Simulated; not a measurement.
# Ta4Se8Ga, a composed functional: a self-consistent calculation at fixed positions

Program: an electronic-structure code (development build), plane waves with its own PAW datasets. The cell is strained, with displaced atoms. It was generated, and needn't be a real material.

## Input

Lengths are in Å, energies in eV and positions fractional. Keys for the starting density, mixing and convergence are left out.

```yaml
crystal:
  lattice:
    - [-0.214062, 5.220228, 5.237778]
    - [5.003555, -0.080518, 5.104234]
    - [4.988908, 5.072036, -0.065871]
  atoms:
    - { symbol: Ta, position: [0.626803, 0.604191, 0.606222] }
    - { symbol: Ta, position: [0.169992, 0.623948, 0.557547] }
    - { symbol: Ta, position: [0.626419, 0.621269, 0.181274] }
    - { symbol: Ta, position: [0.619963, 0.223276, 0.566439] }
    - { symbol: Se, position: [0.845397, 0.84618, 0.854797] }
    - { symbol: Se, position: [0.427252, 0.826374, 0.889857] }
    - { symbol: Se, position: [0.877999, 0.838926, 0.443766] }
    - { symbol: Se, position: [0.862973, 0.422728, 0.857897] }
    - { symbol: Se, position: [0.350025, 0.395296, 0.3562] }
    - { symbol: Se, position: [0.926583, 0.414947, 0.330665] }
    - { symbol: Se, position: [0.353536, 0.376542, 0.906407] }
    - { symbol: Se, position: [0.397703, 0.904514, 0.327266] }
    - { symbol: Ga, position: [0.992499, 0.020535, 0.987739] }
kpoints:
  mp_grid: { grid: [3, 3, 3], shift: [0.0, 0.5, 0.5] }
magnetization:
  spin_polarized: false
scf:
  occupations: { method: cold, width: 0.0183 }
  lower_state_search: "off"
hamiltonian:
  pseudopotentials: { kind: paw }
  xc:
    exchange: { pbe: { weight: 1.0, kappa: 1.016, mu: 0.1125 } }
    correlation: lyp
basis:
  ecutwfc: 420
```

## Result

- Free energy: -86093.8358 eV per cell, -6622.6028 eV per atom (its zero depends on the PAW datasets)
- Energy extrapolated to zero smearing: -86093.8358 eV per cell
- Valence electrons: 193
- k-points at the start of the run: 14
- Spin: not polarised

Electrons near each atom are the smooth valence density's integral over a sphere (radii in Å: Ta 1.40, Se 1.40, Ga 1.40). The spheres may overlap, only waves up to 11 Å⁻¹ are summed, and the values aren't ionic charges.

| Atom | Electrons |
|---|---|
| Ta 1 | 11.42 |
| Ta 2 | 11.67 |
| Ta 3 | 11.76 |
| Ta 4 | 11.22 |
| Se 5 | 15.26 |
| Se 6 | 15.18 |
| Se 7 | 15.48 |
| Se 8 | 15.30 |
| Se 9 | 15.49 |
| Se 10 | 15.34 |
| Se 11 | 15.08 |
| Se 12 | 15.38 |
| Ga 13 | 11.87 |

Long-wave Fourier components of the smooth valence density, as its integral over the cell times exp(-iG·r), in electrons:

| h k l | d, Å | Re | Im |
|---|---|---|---|
| 1 0 0 | 6.154 | -7.14 | 15.0 |
| 0 1 0 | 5.946 | -23.0 | 21.3 |
| 0 0 1 | 5.923 | -7.36 | 4.01 |
| 1 1 1 | 5.821 | -10.6 | -14.7 |
| 1 1 0 | 5.201 | -4.45 | -1.05 |
| 1 0 1 | 5.182 | -7.57 | 2.44 |
| 0 1 1 | 5.097 | 9.54 | -0.14 |
| 1 -1 0 | 3.717 | 14.0 | 3.07 |
| 1 0 -1 | 3.712 | 14.7 | -5.04 |
| 2 1 1 | 3.693 | 15.7 | -8.36 |
| 0 1 -1 | 3.650 | 15.4 | -4.38 |
| 1 2 1 | 3.572 | 14.4 | -4.81 |
| 1 1 2 | 3.556 | 15.6 | 9.25 |
| 2 1 0 | 3.187 | 14.7 | 7.86 |

This state isn't known to be the ground state.
